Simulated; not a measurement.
# Sc2Zn6, a composed functional: a self-consistent calculation at fixed positions

Program: an electronic-structure code (development build), plane waves with its own PAW datasets. The cell is disordered. It was generated, and needn't be a real material.

## Input

Lengths are in Å, energies in eV and positions fractional. Keys for the starting density, mixing and convergence are left out.

```yaml
crystal:
  lattice:
    - [5.53179, -0.143923, 0.541183]
    - [-0.333646, 5.298278, -0.43838]
    - [1.323759, -0.794232, 4.38444]
  atoms:
    - { symbol: Sc, position: [0.287005, 0.49679, 0.308511] }
    - { symbol: Sc, position: [0.69198, 0.107331, 0.78061] }
    - { symbol: Zn, position: [0.170342, 0.233782, 0.751331] }
    - { symbol: Zn, position: [0.349649, 0.727879, 0.850544] }
    - { symbol: Zn, position: [0.863414, 0.693413, 0.932755] }
    - { symbol: Zn, position: [0.043891, 0.054113, 0.196982] }
    - { symbol: Zn, position: [0.495992, 0.964358, 0.325283] }
    - { symbol: Zn, position: [0.713244, 0.371572, 0.364166] }
kpoints:
  mp_grid: { grid: [4, 4, 4], shift: [0.0, 0.5, 0.0] }
magnetization:
  spin_polarized: false
scf:
  occupations: { method: fermi_dirac }
  lower_state_search: "off"
hamiltonian:
  pseudopotentials: { kind: paw }
  xc: { exchange: r2scan, correlation: pbesol }
basis:
  ecutwfc: 500
```

## Result

- Free energy: -24270.9668 eV per cell, -3033.8708 eV per atom (its zero depends on the PAW datasets)
- Energy extrapolated to zero smearing: -24270.9128 eV per cell
- Valence electrons: 94
- k-points at the start of the run: 32
- Spin: not polarised

Electrons near each atom are the smooth valence density's integral over a sphere (radii in Å: Sc 1.40, Zn 1.40). The spheres may overlap, only waves up to 11 Å⁻¹ are summed, and the values aren't ionic charges.

| Atom | Electrons |
|---|---|
| Sc 1 | 9.77 |
| Sc 2 | 9.79 |
| Zn 3 | 11.59 |
| Zn 4 | 11.63 |
| Zn 5 | 11.42 |
| Zn 6 | 11.74 |
| Zn 7 | 11.72 |
| Zn 8 | 11.54 |

Long-wave Fourier components of the smooth valence density, as its integral over the cell times exp(-iG·r), in electrons:

| h k l | d, Å | Re | Im |
|---|---|---|---|
| 1 0 0 | 5.144 | -2.25 | -3.00 |
| 0 1 0 | 5.136 | 6.87 | -4.68 |
| 0 0 1 | 4.165 | 5.77 | -3.30 |
| 1 0 1 | 4.049 | 13.5 | 2.31 |
| 0 1 -1 | 3.719 | 6.65 | 15.6 |
| 1 1 0 | 3.644 | 2.20 | -4.74 |
| 1 -1 1 | 3.626 | 2.66 | -0.80 |
| 1 -1 0 | 3.625 | -3.00 | 7.30 |
| 0 1 1 | 2.901 | -1.02 | 12.3 |
| 1 1 1 | 2.866 | -4.72 | -6.68 |
| 1 0 -1 | 2.775 | 6.66 | -3.79 |
| 2 0 1 | 2.673 | -1.10 | -3.61 |
| 1 1 -1 | 2.634 | 1.18 | 9.09 |
| 2 0 0 | 2.572 | -9.19 | 0.15 |

This state isn't known to be the ground state.
